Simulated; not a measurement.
# Si2S2, r2SCAN: a self-consistent calculation at fixed positions

Program: an electronic-structure code (development build), plane waves with its own PAW datasets. The cell is a known structure type with other elements put in, at an estimated volume. It was generated, and needn't be a real material.

## Input

Lengths are in Å, energies in eV and positions fractional. Keys for the starting density, mixing and convergence are left out.

```yaml
crystal:
  lattice:
    - [1.72299, 2.984301, 0.0]
    - [-1.72299, 2.984301, 0.0]
    - [0.0, 0.0, 6.022475]
  atoms:
    - { symbol: Si, position: [0.0, 0.0, 0.0] }
    - { symbol: Si, position: [0.0, 0.0, 0.5] }
    - { symbol: S, position: [0.33333, 0.33334, 0.25] }
    - { symbol: S, position: [0.66666, 0.66667, 0.75] }
kpoints:
  mp_grid: { grid: [6, 6, 3], shift: [0.0, 0.0, 0.5] }
magnetization:
  spin_polarized: false
scf:
  occupations: { method: fermi_dirac, width: 0.097 }
  lower_state_search: "off"
hamiltonian:
  pseudopotentials: { kind: paw }
  xc: r2scan
basis:
  ecutwfc: 500
```

## Result

- Free energy: -3088.2212 eV per cell, -772.0553 eV per atom (its zero depends on the PAW datasets)
- Energy extrapolated to zero smearing: -3088.2134 eV per cell
- Valence electrons: 20
- k-points at the start of the run: 14
- Spin: not polarised

Electrons near each atom are the smooth valence density's integral over a sphere (radii in Å: Si 1.40, S 1.32). The spheres may overlap, only waves up to 11 Å⁻¹ are summed, and the values aren't ionic charges.

| Atom | Electrons |
|---|---|
| Si 1 | 3.32 |
| Si 2 | 3.32 |
| S 3 | 5.52 |
| S 4 | 5.52 |

Long-wave Fourier components of the smooth valence density, as the integral over the cell of the density times exp(-iG·r), in electrons:

| h k l | d, Å | Re | Im |
|---|---|---|---|
| 0 0 2 | 3.011 | -3.12 | 0.00 |
| 0 1 0 | 2.984 | -0.57 | 0.00 |
| 1 0 0 | 2.984 | -0.57 | 0.00 |
| 1 1 0 | 2.984 | -0.57 | 0.00 |
| 0 1 1 | 2.674 | -3.62 | 0.00 |
| 0 1 -1 | 2.674 | 3.62 | 0.00 |
| 1 0 1 | 2.674 | -3.62 | 0.00 |
| 1 0 -1 | 2.674 | 3.62 | 0.00 |
| 1 1 1 | 2.674 | 3.62 | 0.00 |
| 1 1 -1 | 2.674 | -3.62 | 0.00 |
| 0 1 2 | 2.120 | 1.34 | 0.00 |
| 0 1 -2 | 2.120 | 1.34 | 0.00 |
| 1 0 2 | 2.120 | 1.34 | 0.00 |
| 1 0 -2 | 2.120 | 1.34 | 0.00 |

This state isn't known to be the ground state.
